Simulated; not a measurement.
# Pb6, r2SCAN: a self-consistent calculation at fixed positions

Program: an electronic-structure code (development build), plane waves with its own PAW datasets. The cell is a known structure type with other elements put in, then strained and with its atoms displaced. It was generated, and needn't be a real material.

## Input

Lengths are in Å, energies in eV and positions fractional. Keys for the starting density, mixing and convergence are left out.

```yaml
crystal:
  lattice:
    - [-3.639145, 3.657807, 3.068371]
    - [3.659365, -3.67374, 3.110822]
    - [3.639029, 3.673625, -3.08708]
  atoms:
    - { symbol: Pb, position: [0.62249, 0.164272, 0.845073] }
    - { symbol: Pb, position: [0.161999, 0.312866, 0.473167] }
    - { symbol: Pb, position: [0.3651, 0.772035, 0.126822] }
    - { symbol: Pb, position: [0.771279, 0.67815, 0.535609] }
    - { symbol: Pb, position: [0.284618, 0.251026, 0.031707] }
    - { symbol: Pb, position: [0.648384, 0.653824, 0.016371] }
kpoints:
  mp_grid: { grid: [4, 4, 4], shift: [0.0, 0.0, 0.5] }
magnetization:
  spin_polarized: false
scf:
  occupations: { method: fermi_dirac }
  lower_state_search: "off"
hamiltonian:
  pseudopotentials: { kind: paw }
  xc: r2scan
basis:
  ecutwfc: 500
```

## Result

- Free energy: -71517.0104 eV per cell, -11919.5017 eV per atom (its zero depends on the PAW datasets)
- Energy extrapolated to zero smearing: -71516.9649 eV per cell
- Valence electrons: 84
- k-points at the start of the run: 32
- Spin: not polarised

Electrons near each atom are the smooth valence density's integral over a sphere (radii in Å: Pb 1.40). The spheres may overlap, only waves up to 11 Å⁻¹ are summed, and the values aren't ionic charges.

| Atom | Electrons |
|---|---|
| Pb 1 | 12.12 |
| Pb 2 | 12.06 |
| Pb 3 | 12.40 |
| Pb 4 | 12.11 |
| Pb 5 | 12.52 |
| Pb 6 | 12.75 |

Long-wave Fourier components of the smooth valence density, as its integral over the cell times exp(-iG·r), in electrons:

| h k l | d, Å | Re | Im |
|---|---|---|---|
| 1 -1 0 | 5.172 | 17.6 | 4.12 |
| 0 0 1 | 5.172 | 14.1 | -1.51 |
| 0 1 -1 | 4.737 | -3.51 | -2.86 |
| 0 1 0 | 4.731 | -7.83 | -0.67 |
| 1 0 0 | 4.713 | -16.1 | -0.93 |
| 1 0 -1 | 4.701 | -7.68 | -3.63 |
| 1 -1 1 | 3.666 | 2.45 | -5.41 |
| 1 -1 -1 | 3.649 | -12.3 | 1.91 |
| 1 1 -1 | 3.090 | 19.7 | -1.20 |
| 1 -2 1 | 2.903 | 23.9 | -0.41 |
| 1 -2 0 | 2.898 | -14.5 | -1.44 |
| 0 1 -2 | 2.896 | -27.2 | -2.92 |
| 0 1 1 | 2.892 | 11.3 | 3.14 |
| 1 0 1 | 2.892 | -28.2 | -3.55 |

This state isn't known to be the ground state.
